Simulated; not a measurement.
# KDyS2, PBE with spin-orbit coupling: a self-consistent calculation at fixed positions

Program: an electronic-structure code (development build), plane waves with its own PAW datasets. The cell is a known structure type with other elements put in, at an estimated volume. It was generated, and needn't be a real material.

## Input

Lengths are in Å, energies in eV and positions fractional. Keys for the starting density, mixing and convergence are left out.

```yaml
crystal:
  lattice:
    - [2.021331, 3.501044, 0.0]
    - [-2.021331, 3.501044, 0.0]
    - [0.0, -2.334029, 7.402206]
  atoms:
    - { symbol: K, position: [0.0, 0.0, 0.0] }
    - { symbol: Dy, position: [0.5, 0.5, 0.5], spin: 5, spin_axis: [0.24941, 0.89598, 0.36743] }
    - { symbol: S, position: [0.23376, 0.23376, 0.70128] }
    - { symbol: S, position: [0.76624, 0.76624, 0.29872] }
kpoints:
  mp_grid: { grid: [5, 5, 3], shift: [0.0, 0.0, 0.5] }
magnetization:
  noncollinear: true
  spin_orbit: true
scf:
  occupations: { method: fermi_dirac }
hamiltonian:
  pseudopotentials: { kind: paw_fr }
  xc: pbe
basis:
  ecutwfc: 420
```

## Result

- Free energy: -13966.7125 eV per cell, -3491.6781 eV per atom (its zero depends on the PAW datasets)
- Energy extrapolated to zero smearing: -13966.6412 eV per cell
- Valence electrons: 41
- k-points at the start of the run: 38
- Spin: spinor wavefunctions
- Total spin moment of the cell: about (0.7, 4.8, 0.5) μB

Electrons near each atom are the smooth valence density's integral over a sphere (radii in Å: K 1.40, Dy 1.40, S 1.32). The spheres may overlap, only waves up to 11 Å⁻¹ are summed, and the values aren't ionic charges. The spin moments are the program's own, under a smooth weight round each atom that overlaps its neighbours', so an atom can show some of a neighbour's spin and they needn't add up to the total.

| Atom | Electrons | Spin moment (x, y, z), μB |
|---|---|---|
| K 1 | 7.86 | 0.00, 0.00, 0.00 |
| Dy 2 | 17.71 | 0.65, 4.50, 0.47 |
| S 3 | 5.38 | 0.01, 0.04, 0.01 |
| S 4 | 5.38 | 0.01, 0.04, 0.01 |

Long-wave Fourier components of the smooth valence density, as its integral over the cell times exp(-iG·r), in electrons:

| h k l | d, Å | Re | Im |
|---|---|---|---|
| 0 0 1 | 7.402 | -13.4 | 0.00 |
| 0 0 2 | 3.701 | 14.2 | 0.00 |
| 0 1 0 | 3.458 | -7.32 | 0.00 |
| 1 0 0 | 3.458 | -7.32 | 0.00 |
| 1 1 -1 | 3.458 | -7.32 | 0.00 |
| 0 1 -1 | 3.339 | 12.7 | 0.00 |
| 1 0 -1 | 3.339 | 12.7 | 0.00 |
| 1 1 0 | 3.339 | 12.7 | 0.00 |
| 0 1 1 | 2.961 | 22.2 | 0.00 |
| 1 0 1 | 2.961 | 22.2 | 0.00 |
| 1 1 -2 | 2.961 | 22.2 | 0.00 |
| 0 1 -2 | 2.749 | -4.89 | 0.00 |
| 1 0 -2 | 2.749 | -4.89 | 0.00 |
| 1 1 1 | 2.749 | -4.89 | 0.00 |

This state isn't known to be the ground state. An open f shell has many self-consistent states, and a run often ends in a higher one.
